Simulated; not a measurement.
# C4Tb2, PBE: a self-consistent calculation at fixed positions

Program: an electronic-structure code (development build), plane waves with its own PAW datasets. The cell is strained, with displaced atoms. It was generated, and needn't be a real material.

## Input

Lengths are in Å, energies in eV and positions fractional. Keys for the starting density, mixing and convergence are left out.

```yaml
crystal:
  lattice:
    - [-1.891374, 1.829465, 3.218542]
    - [3.78177, 0.014783, -0.009341]
    - [1.92094, 5.366639, -3.128861]
  atoms:
    - { symbol: C, position: [0.088019, 0.407077, 0.294375] }
    - { symbol: C, position: [0.571715, 0.404587, 0.799908] }
    - { symbol: C, position: [0.402463, 0.631596, 0.178705] }
    - { symbol: C, position: [0.912299, 0.589307, 0.708888] }
    - { symbol: Tb, position: [0.977053, 0.977795, 0.990557] }
    - { symbol: Tb, position: [0.511125, 0.016482, 0.492605] }
kpoints:
  mp_grid: { grid: [5, 6, 3], shift: [0.0, 0.5, 0.5] }
magnetization:
  spin_polarized: false
scf:
  occupations: { method: fermi_dirac }
  lower_state_search: "off"
hamiltonian:
  pseudopotentials: { kind: paw }
  xc: pbe
basis:
  ecutwfc: 420
```

## Result

- Free energy: -20881.6475 eV per cell, -3480.2746 eV per atom (its zero depends on the PAW datasets)
- Energy extrapolated to zero smearing: -20880.9047 eV per cell
- Valence electrons: 54
- k-points at the start of the run: 45
- Spin: not polarised

Electrons near each atom are the smooth valence density's integral over a sphere (radii in Å: C 1.06, Tb 1.40). The spheres may overlap, only waves up to 11 Å⁻¹ are summed, and the values aren't ionic charges.

| Atom | Electrons |
|---|---|
| C 1 | 4.04 |
| C 2 | 3.99 |
| C 3 | 4.03 |
| C 4 | 4.00 |
| Tb 5 | 16.91 |
| Tb 6 | 16.84 |

Long-wave Fourier components of the smooth valence density, as its integral over the cell times exp(-iG·r), in electrons:

| h k l | d, Å | Re | Im |
|---|---|---|---|
| 0 0 1 | 6.203 | 0.76 | 0.42 |
| 1 0 0 | 3.702 | -0.13 | 2.44 |
| 1 -1 -1 | 3.261 | 17.0 | -1.33 |
| 0 1 1 | 3.253 | -0.08 | 3.08 |
| 0 1 0 | 3.246 | 16.3 | 0.83 |
| 1 -1 0 | 3.240 | -0.60 | 0.01 |
| 1 0 -1 | 3.191 | 25.9 | -0.36 |
| 1 0 1 | 3.167 | 16.5 | 1.63 |
| 0 0 2 | 3.102 | 16.1 | 2.14 |
| 1 -1 -2 | 2.627 | -0.25 | -0.77 |
| 0 1 2 | 2.617 | 28.5 | 2.58 |
| 0 1 -1 | 2.605 | -0.41 | 3.11 |
| 1 -1 1 | 2.596 | 28.4 | 2.44 |
| 1 0 -2 | 2.387 | -0.02 | 1.52 |

This state isn't known to be the ground state.
